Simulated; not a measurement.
# C8Sc6Ir2, r2SCAN: a self-consistent calculation at fixed positions

Program: an electronic-structure code (development build), plane waves with its own PAW datasets. The cell is a slab in vacuum. It was generated, and needn't be a real material.

## Input

Lengths are in Å, energies in eV and positions fractional. Keys for the starting density, mixing and convergence are left out.

```yaml
crystal:
  lattice:
    - [5.656476, 0.0, 0.0]
    - [1.562926, 5.445694, 0.0]
    - [0.0, 0.0, 21.92822103]
  atoms:
    - { symbol: C, position: [0.952255, 0.450303, 0.46442717] }
    - { symbol: C, position: [0.064269, 0.632008, 0.46277182] }
    - { symbol: C, position: [0.144522, 0.120798, 0.60791372] }
    - { symbol: C, position: [0.969744, 0.965156, 0.59544567] }
    - { symbol: C, position: [0.451484, 0.471018, 0.59753676] }
    - { symbol: C, position: [0.629307, 0.634539, 0.61237166] }
    - { symbol: C, position: [0.615793, 0.127909, 0.47180425] }
    - { symbol: C, position: [0.422828, 0.989473, 0.46826883] }
    - { symbol: Sc, position: [0.002958, 0.567438, 0.56657422] }
    - { symbol: Sc, position: [0.996807, 0.090416, 0.4929962] }
    - { symbol: Sc, position: [0.503158, 0.589373, 0.50075112] }
    - { symbol: Sc, position: [0.516067, 0.075934, 0.5655283] }
    - { symbol: Sc, position: [0.803235, 0.813218, 0.38762834] }
    - { symbol: Sc, position: [0.23983, 0.289204, 0.38764129] }
    - { symbol: Ir, position: [0.733928, 0.327342, 0.39119195] }
    - { symbol: Ir, position: [0.242577, 0.807194, 0.39426497] }
kpoints:
  mp_grid: { grid: [4, 4, 1], shift: [0.0, 0.5, 0.0] }
magnetization:
  spin_polarized: false
scf:
  occupations: { method: gaussian, width: 0.0264 }
  lower_state_search: "off"
hamiltonian:
  pseudopotentials: { kind: paw }
  xc: r2scan
efield:
  axis: 3
  dipole_correction: true
basis:
  ecutwfc: 500
```

## Result

- Free energy: -38749.3409 eV per cell, -2421.8338 eV per atom (its zero depends on the PAW datasets)
- Energy extrapolated to zero smearing: -38749.3385 eV per cell
- Valence electrons: 132
- k-points at the start of the run: 8
- Spin: not polarised

Electrons near each atom are the smooth valence density's integral over a sphere (radii in Å: C 1.06, Sc 1.40, Ir 1.40). The spheres may overlap, only waves up to 11 Å⁻¹ are summed, and the values aren't ionic charges.

| Atom | Electrons |
|---|---|
| C 1 | 4.34 |
| C 2 | 4.26 |
| C 3 | 3.67 |
| C 4 | 3.74 |
| C 5 | 3.70 |
| C 6 | 3.59 |
| C 7 | 4.01 |
| C 8 | 3.99 |
| Sc 9 | 9.65 |
| Sc 10 | 10.04 |
| Sc 11 | 9.70 |
| Sc 12 | 9.79 |
| Sc 13 | 9.67 |
| Sc 14 | 9.57 |
| Ir 15 | 15.97 |
| Ir 16 | 16.05 |

Long-wave Fourier components of the smooth valence density, as its integral over the cell times exp(-iG·r), in electrons:

| h k l | d, Å | Re | Im |
|---|---|---|---|
| 0 0 1 | 21.928 | -112 | -20.4 |
| 0 0 2 | 10.964 | 63.4 | 29.3 |
| 0 0 3 | 7.309 | -8.55 | -22.3 |
| 0 0 4 | 5.482 | -28.9 | 4.86 |
| 0 1 0 | 5.446 | -0.17 | -0.59 |
| 1 0 0 | 5.437 | 3.44 | 0.30 |
| 0 1 1 | 5.285 | -0.42 | 0.63 |
| 0 1 -1 | 5.285 | 0.24 | 0.59 |
| 1 0 1 | 5.277 | -2.94 | -2.98 |
| 1 0 -1 | 5.277 | -2.67 | 2.41 |
| 0 1 2 | 4.877 | 1.05 | -0.56 |
| 0 1 -2 | 4.877 | 0.33 | -0.79 |
| 1 0 2 | 4.871 | 1.54 | 4.62 |
| 1 0 -2 | 4.871 | 0.77 | -3.98 |

This state isn't known to be the ground state.
